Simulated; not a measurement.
# O2La2S, r2SCAN: a self-consistent calculation at fixed positions

Program: an electronic-structure code (development build), plane waves with its own PAW datasets. The cell is strained, with displaced atoms. It was generated, and needn't be a real material.

## Input

Lengths are in Å, energies in eV and positions fractional. Keys for the starting density, mixing and convergence are left out.

```yaml
crystal:
  lattice:
    - [3.957704, -0.07318, -0.125572]
    - [-2.042228, 3.451652, 0.106403]
    - [-0.215199, 0.086313, 6.697731]
  atoms:
    - { symbol: O, position: [0.643116, 0.311257, 0.612417] }
    - { symbol: O, position: [0.379298, 0.642332, 0.390114] }
    - { symbol: La, position: [0.678595, 0.33272, 0.257342] }
    - { symbol: La, position: [0.376262, 0.703882, 0.72602] }
    - { symbol: S, position: [0.009192, 0.010147, 0.003839] }
kpoints:
  mp_grid: { grid: [5, 5, 3], shift: [0.0, 0.5, 0.5] }
magnetization:
  spin_polarized: false
scf:
  occupations: { method: fermi_dirac }
  lower_state_search: "off"
hamiltonian:
  pseudopotentials: { kind: paw }
  xc: r2scan
basis:
  ecutwfc: 500
```

## Result

- Free energy: -14583.2723 eV per cell, -2916.6545 eV per atom (its zero depends on the PAW datasets)
- Energy extrapolated to zero smearing: -14583.2723 eV per cell
- Valence electrons: 40
- k-points at the start of the run: 38
- Spin: not polarised

Electrons near each atom are the smooth valence density's integral over a sphere (radii in Å: O 0.95, La 1.40, S 1.32). The spheres may overlap, only waves up to 11 Å⁻¹ are summed, and the values aren't ionic charges.

| Atom | Electrons |
|---|---|
| O 1 | 5.75 |
| O 2 | 5.73 |
| La 3 | 8.29 |
| La 4 | 8.38 |
| S 5 | 5.59 |

Long-wave Fourier components of the smooth valence density, as the integral over the cell of the density times exp(-iG·r), in electrons:

| h k l | d, Å | Re | Im |
|---|---|---|---|
| 0 0 1 | 6.686 | -5.37 | -0.14 |
| 1 -1 0 | 3.473 | -4.76 | 0.99 |
| 0 1 0 | 3.413 | -5.55 | -0.49 |
| 1 0 0 | 3.367 | -8.98 | 1.23 |
| 0 0 2 | 3.343 | -4.46 | -1.17 |
| 1 -1 -1 | 3.171 | 7.37 | -0.01 |
| 0 1 1 | 3.069 | 4.23 | 1.42 |
| 1 0 -1 | 3.059 | 5.93 | 0.75 |
| 0 1 -1 | 3.010 | 8.90 | -1.61 |
| 1 -1 1 | 3.000 | 3.83 | -1.76 |
| 1 0 1 | 2.958 | 9.89 | -1.08 |
| 1 -1 -2 | 2.494 | 10.7 | -1.63 |
| 1 0 -2 | 2.424 | -1.12 | -0.69 |
| 0 1 2 | 2.417 | -2.55 | -1.16 |

This state isn't known to be the ground state.
